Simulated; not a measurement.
# Hf8Ge15Cl, PBE: a self-consistent calculation at fixed positions

Program: an electronic-structure code (development build), plane waves with its own PAW datasets. The cell is a crystal's, with a point defect. It was generated, and needn't be a real material.

## Input

Lengths are in Å, energies in eV and positions fractional. Keys for the starting density, mixing and convergence are left out.

```yaml
crystal:
  lattice:
    - [7.610518, -0.020572, -0.032995]
    - [1.939198, -7.499234, -3.825956]
    - [3.837946, -0.025927, -7.620867]
  atoms:
    - { symbol: Hf, position: [0.309196, 0.772607, 0.48488] }
    - { symbol: Hf, position: [0.067677, 0.782802, 0.972305] }
    - { symbol: Hf, position: [0.817101, 0.74596, 0.516454] }
    - { symbol: Hf, position: [0.543843, 0.78071, 0.977212] }
    - { symbol: Hf, position: [0.403359, 0.21315, 0.022091] }
    - { symbol: Hf, position: [0.174134, 0.182455, 0.550095] }
    - { symbol: Hf, position: [0.948941, 0.228918, 0.985596] }
    - { symbol: Hf, position: [0.671123, 0.218939, 0.543102] }
    - { symbol: Ge, position: [0.314528, 0.491616, 0.132202] }
    - { symbol: Ge, position: [0.056352, 0.495801, 0.607339] }
    - { symbol: Ge, position: [0.825134, 0.476759, 0.157914] }
    - { symbol: Ge, position: [0.593793, 0.514171, 0.62135] }
    - { symbol: Ge, position: [0.429394, 0.511015, 0.369166] }
    - { symbol: Ge, position: [0.181163, 0.504164, 0.863225] }
    - { symbol: Ge, position: [0.929974, 0.490655, 0.368079] }
    - { symbol: Ge, position: [0.687943, 0.504376, 0.848886] }
    - { symbol: Ge, position: [0.07577, 0.110211, 0.327051] }
    - { symbol: Ge, position: [0.590603, 0.111235, 0.324809] }
    - { symbol: Ge, position: [0.326953, 0.139434, 0.80348] }
    - { symbol: Cl, position: [0.817039, 0.104178, 0.834911] }
    - { symbol: Ge, position: [0.186647, 0.894557, 0.181204] }
    - { symbol: Ge, position: [0.704506, 0.877919, 0.150292] }
    - { symbol: Ge, position: [0.434987, 0.917054, 0.67695] }
    - { symbol: Ge, position: [0.941413, 0.851239, 0.693243] }
kpoints:
  mp_grid: { grid: [3, 3, 3], shift: [0.0, 0.5, 0.5] }
magnetization:
  spin_polarized: false
scf:
  occupations: { method: fermi_dirac }
  lower_state_search: "off"
hamiltonian:
  pseudopotentials: { kind: paw }
  xc: pbe
basis:
  ecutwfc: 420
```

## Result

- Free energy: -191279.7704 eV per cell, -7969.9904 eV per atom (its zero depends on the PAW datasets)
- Energy extrapolated to zero smearing: -191279.6193 eV per cell
- Valence electrons: 425
- k-points at the start of the run: 14
- Spin: not polarised

Electrons near each atom are the smooth valence density's integral over a sphere (radii in Å: Hf 1.40, Ge 1.40, Cl 1.28). The spheres may overlap, only waves up to 11 Å⁻¹ are summed, and the values aren't ionic charges.

| Atom | Electrons |
|---|---|
| Hf 1 | 24.01 |
| Hf 2 | 24.05 |
| Hf 3 | 24.33 |
| Hf 4 | 24.04 |
| Hf 5 | 24.08 |
| Hf 6 | 24.00 |
| Hf 7 | 24.01 |
| Hf 8 | 24.09 |
| Ge 9 | 13.05 |
| Ge 10 | 13.31 |
| Ge 11 | 13.13 |
| Ge 12 | 13.36 |
| Ge 13 | 13.08 |
| Ge 14 | 13.13 |
| Ge 15 | 13.31 |
| Ge 16 | 13.38 |
| Ge 17 | 13.17 |
| Ge 18 | 13.03 |
| Ge 19 | 13.43 |
| Cl 20 | 6.43 |
| Ge 21 | 13.19 |
| Ge 22 | 13.06 |
| Ge 23 | 13.33 |
| Ge 24 | 13.20 |

Long-wave Fourier components of the smooth valence density, as its integral over the cell times exp(-iG·r), in electrons:

| h k l | d, Å | Re | Im |
|---|---|---|---|
| 0 1 0 | 7.486 | 3.46 | 4.95 |
| 0 1 1 | 6.791 | 2.68 | 0.06 |
| 1 0 0 | 6.782 | 3.81 | -12.4 |
| 0 0 1 | 6.769 | -5.62 | 14.2 |
| 1 1 1 | 6.229 | -3.59 | -8.33 |
| 1 0 1 | 6.198 | -0.88 | -9.71 |
| 1 1 0 | 5.034 | -13.0 | -15.4 |
| 1 -1 0 | 5.019 | 0.86 | -18.5 |
| 1 1 2 | 4.236 | 8.31 | 12.4 |
| 0 2 1 | 4.180 | -6.07 | 7.85 |
| 0 1 -1 | 4.165 | 6.02 | -2.11 |
| 1 -1 -1 | 4.046 | -4.09 | 7.86 |
| 1 0 -1 | 4.046 | 0.05 | -11.2 |
| 1 2 1 | 4.042 | -6.09 | -2.02 |

This state isn't known to be the ground state.
